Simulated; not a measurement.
# Sb4Se16Na12, r2SCAN: a self-consistent calculation at fixed positions

Program: an electronic-structure code (development build), plane waves with its own PAW datasets. The cell is strained, with displaced atoms. It was generated, and needn't be a real material.

## Input

Lengths are in Å, energies in eV and positions fractional. Keys for the starting density, mixing and convergence are left out.

```yaml
crystal:
  lattice:
    - [-4.051331, 3.787339, 11.35019]
    - [7.841881, 0.082405, 7.452398]
    - [0.049589, 7.525821, 0.032816]
  atoms:
    - { symbol: Sb, position: [0.001312, 0.992648, 0.992316] }
    - { symbol: Sb, position: [0.019198, 0.506247, 0.492069] }
    - { symbol: Sb, position: [0.510233, 0.256036, 0.74177] }
    - { symbol: Sb, position: [0.510135, 0.739641, 0.246077] }
    - { symbol: Se, position: [0.998039, 0.189619, 0.182906] }
    - { symbol: Se, position: [0.991601, 0.692436, 0.696409] }
    - { symbol: Se, position: [0.516074, 0.42772, 0.929083] }
    - { symbol: Se, position: [0.504232, 0.940808, 0.439132] }
    - { symbol: Se, position: [0.303169, 0.361536, 0.66819] }
    - { symbol: Se, position: [0.32144, 0.83377, 0.130784] }
    - { symbol: Se, position: [0.824842, 0.105808, 0.89251] }
    - { symbol: Se, position: [0.80466, 0.60049, 0.3964] }
    - { symbol: Se, position: [0.178451, 0.424382, 0.222844] }
    - { symbol: Se, position: [0.169006, 0.920612, 0.718666] }
    - { symbol: Se, position: [0.693018, 0.147679, 0.471151] }
    - { symbol: Se, position: [0.692178, 0.667212, 0.979942] }
    - { symbol: Se, position: [0.996615, 0.286589, 0.665848] }
    - { symbol: Se, position: [0.01261, 0.802424, 0.2105] }
    - { symbol: Se, position: [0.494999, 0.062939, 0.938196] }
    - { symbol: Se, position: [0.485056, 0.58718, 0.460562] }
    - { symbol: Na, position: [0.230018, 0.11835, 0.366079] }
    - { symbol: Na, position: [0.241505, 0.648829, 0.887648] }
    - { symbol: Na, position: [0.743416, 0.382226, 0.123358] }
    - { symbol: Na, position: [0.74275, 0.898416, 0.612142] }
    - { symbol: Na, position: [0.988048, 0.979783, 0.489157] }
    - { symbol: Na, position: [0.028191, 0.476827, 0.010685] }
    - { symbol: Na, position: [0.490367, 0.249542, 0.24648] }
    - { symbol: Na, position: [0.493966, 0.756362, 0.741891] }
    - { symbol: Na, position: [0.256604, 0.127376, 0.855301] }
    - { symbol: Na, position: [0.263917, 0.599794, 0.370778] }
    - { symbol: Na, position: [0.746379, 0.362691, 0.598086] }
    - { symbol: Na, position: [0.731385, 0.901167, 0.121558] }
kpoints:
  mp_grid: { grid: [2, 2, 3], shift: [0.0, 0.0, 0.5] }
magnetization:
  spin_polarized: false
scf:
  occupations: { method: fermi_dirac }
  lower_state_search: "off"
hamiltonian:
  pseudopotentials: { kind: paw }
  xc: r2scan
basis:
  ecutwfc: 500
```

## Result

- Free energy: -131534.9476 eV per cell, -4110.4671 eV per atom (its zero depends on the PAW datasets)
- Energy extrapolated to zero smearing: -131534.9447 eV per cell
- Valence electrons: 424
- k-points at the start of the run: 8
- Spin: not polarised

Electrons near each atom are the smooth valence density's integral over a sphere (radii in Å: Sb 1.40, Se 1.40, Na 1.40). The spheres may overlap, only waves up to 11 Å⁻¹ are summed, and the values aren't ionic charges.

| Atom | Electrons |
|---|---|
| Sb 1 | 13.23 |
| Sb 2 | 13.19 |
| Sb 3 | 13.17 |
| Sb 4 | 13.23 |
| Se 5 | 14.99 |
| Se 6 | 15.06 |
| Se 7 | 15.09 |
| Se 8 | 14.98 |
| Se 9 | 14.94 |
| Se 10 | 14.97 |
| Se 11 | 15.07 |
| Se 12 | 14.87 |
| Se 13 | 15.24 |
| Se 14 | 15.15 |
| Se 15 | 15.07 |
| Se 16 | 15.05 |
| Se 17 | 14.88 |
| Se 18 | 14.98 |
| Se 19 | 14.97 |
| Se 20 | 15.16 |
| Na 21 | 8.14 |
| Na 22 | 8.16 |
| Na 23 | 8.13 |
| Na 24 | 8.17 |
| Na 25 | 8.23 |
| Na 26 | 8.18 |
| Na 27 | 8.16 |
| Na 28 | 8.20 |
| Na 29 | 8.17 |
| Na 30 | 8.17 |
| Na 31 | 8.20 |
| Na 32 | 8.17 |

Long-wave Fourier components of the smooth valence density, as the integral over the cell of the density times exp(-iG·r), in electrons:

| h k l | d, Å | Re | Im |
|---|---|---|---|
| 1 0 0 | 11.024 | 2.26 | -0.18 |
| 0 1 0 | 9.900 | 3.40 | 1.94 |
| 1 1 0 | 9.514 | 6.39 | 3.35 |
| 0 0 1 | 7.127 | -3.03 | 0.37 |
| 1 0 1 | 7.116 | -1.73 | -5.56 |
| 1 -1 0 | 6.224 | -1.03 | 11.5 |
| 1 1 1 | 6.220 | -1.88 | 4.50 |
| 0 1 -1 | 6.131 | -6.76 | -8.20 |
| 2 1 0 | 5.939 | 6.60 | 5.66 |
| 2 0 0 | 5.512 | 52.8 | -11.9 |
| 0 1 1 | 5.490 | 52.5 | 7.69 |
| 1 -1 1 | 5.420 | 45.4 | -2.34 |
| 1 2 0 | 5.402 | 47.7 | -8.72 |
| 2 1 1 | 5.346 | 47.5 | -7.13 |

This state isn't known to be the ground state.
